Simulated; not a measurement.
# CaEr2Sb2, PBE: a self-consistent calculation at fixed positions

Program: an electronic-structure code (development build), plane waves with its own PAW datasets. The cell is a known structure type with other elements put in, then strained and with its atoms displaced. It was generated, and needn't be a real material.

## Input

Lengths are in Å, energies in eV and positions fractional. Keys for the starting density, mixing and convergence are left out.

```yaml
crystal:
  lattice:
    - [4.811564, -0.002139, 0.006486]
    - [-2.407635, 4.176484, 0.012665]
    - [0.010551, 0.02988, 7.851606]
  atoms:
    - { symbol: Ca, position: [0.032921, 0.0369, 0.022902] }
    - { symbol: Er, position: [0.339917, 0.690659, 0.635566] }
    - { symbol: Er, position: [0.637034, 0.278565, 0.31716] }
    - { symbol: Sb, position: [0.354209, 0.699681, 0.210946] }
    - { symbol: Sb, position: [0.673678, 0.308965, 0.749522] }
kpoints:
  mp_grid: { grid: [4, 4, 3], shift: [0.0, 0.5, 0.0] }
magnetization:
  spin_polarized: false
scf:
  occupations: { method: fermi_dirac }
  lower_state_search: "off"
hamiltonian:
  pseudopotentials: { kind: paw }
  xc: pbe
basis:
  ecutwfc: 420
```

## Result

- Free energy: -38961.2455 eV per cell, -7792.2491 eV per atom (its zero depends on the PAW datasets)
- Energy extrapolated to zero smearing: -38960.6634 eV per cell
- Valence electrons: 84
- k-points at the start of the run: 24
- Spin: not polarised

Electrons near each atom are the smooth valence density's integral over a sphere (radii in Å: Ca 1.40, Er 1.40, Sb 1.40). The spheres may overlap, only waves up to 11 Å⁻¹ are summed, and the values aren't ionic charges.

| Atom | Electrons |
|---|---|
| Ca 1 | 8.41 |
| Er 2 | 20.06 |
| Er 3 | 20.16 |
| Sb 4 | 13.44 |
| Sb 5 | 13.32 |

Long-wave Fourier components of the smooth valence density, as its integral over the cell times exp(-iG·r), in electrons:

| h k l | d, Å | Re | Im |
|---|---|---|---|
| 0 0 1 | 7.851 | -9.64 | -4.09 |
| 0 1 0 | 4.175 | -10.0 | -2.33 |
| 1 -1 0 | 4.171 | -27.9 | 1.51 |
| 1 0 0 | 4.167 | -25.7 | -1.85 |
| 0 0 2 | 3.926 | -27.5 | -11.3 |
| 0 1 1 | 3.698 | 3.66 | -5.88 |
| 1 0 1 | 3.690 | 19.1 | 4.24 |
| 1 -1 -1 | 3.686 | 20.8 | -1.23 |
| 1 -1 1 | 3.681 | 10.4 | -1.17 |
| 0 1 -1 | 3.675 | 17.5 | 0.89 |
| 1 0 -1 | 3.672 | 10.7 | -2.98 |
| 0 1 2 | 2.871 | 39.7 | 10.1 |
| 1 0 2 | 2.866 | -2.62 | -6.62 |
| 1 -1 -2 | 2.861 | -0.76 | 3.72 |

This state isn't known to be the ground state.
